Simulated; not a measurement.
# BrPd, PBE: a self-consistent calculation at fixed positions

Program: an electronic-structure code (development build), plane waves with its own PAW datasets. The cell is a known structure type with other elements put in, then strained and with its atoms displaced. It was generated, and needn't be a real material.

## Input

Lengths are in Å, energies in eV and positions fractional. Keys for the starting density, mixing and convergence are left out.

```yaml
crystal:
  lattice:
    - [3.633751, -0.024955, 0.002813]
    - [-0.024955, 3.631952, 0.033824]
    - [0.002813, 0.033824, 3.698017]
  atoms:
    - { symbol: Br, position: [0.975859, 0.091056, 0.904799] }
    - { symbol: Pd, position: [0.631906, 0.440124, 0.434821] }
kpoints:
  mp_grid: { grid: [5, 5, 5], shift: [0.5, 0.5, 0.0] }
magnetization:
  spin_polarized: false
scf:
  occupations: { method: fermi_dirac }
  lower_state_search: "off"
hamiltonian:
  pseudopotentials: { kind: paw }
  xc: pbe
basis:
  ecutwfc: 420
```

## Result

- Free energy: -9755.3772 eV per cell, -4877.6886 eV per atom (its zero depends on the PAW datasets)
- Energy extrapolated to zero smearing: -9755.3228 eV per cell
- Valence electrons: 25
- k-points at the start of the run: 63
- Spin: not polarised

Electrons near each atom are the smooth valence density's integral over a sphere (radii in Å: Br 1.40, Pd 1.40). The spheres may overlap, only waves up to 11 Å⁻¹ are summed, and the values aren't ionic charges.

| Atom | Electrons |
|---|---|
| Br 1 | 6.02 |
| Pd 2 | 16.98 |

Long-wave Fourier components of the smooth valence density, as its integral over the cell times exp(-iG·r), in electrons:

| h k l | d, Å | Re | Im |
|---|---|---|---|
| 0 0 1 | 3.697 | -9.07 | -3.13 |
| 1 0 0 | 3.634 | -5.18 | 10.3 |
| 0 1 0 | 3.631 | -9.12 | -6.93 |
| 0 1 1 | 2.615 | 9.36 | 7.38 |
| 1 0 1 | 2.594 | 10.9 | -2.84 |
| 1 0 -1 | 2.589 | 5.14 | -10.6 |
| 1 -1 0 | 2.586 | 5.10 | -8.29 |
| 0 1 -1 | 2.567 | 11.0 | -2.12 |
| 1 1 0 | 2.551 | 10.7 | -5.15 |
| 1 -1 -1 | 2.131 | 1.41 | 8.32 |
| 1 1 1 | 2.114 | -7.10 | 0.53 |
| 1 -1 1 | 2.107 | -5.40 | 6.77 |
| 1 1 -1 | 2.086 | -4.69 | 5.23 |
| 0 0 2 | 1.849 | 4.75 | 5.33 |

This state isn't known to be the ground state.
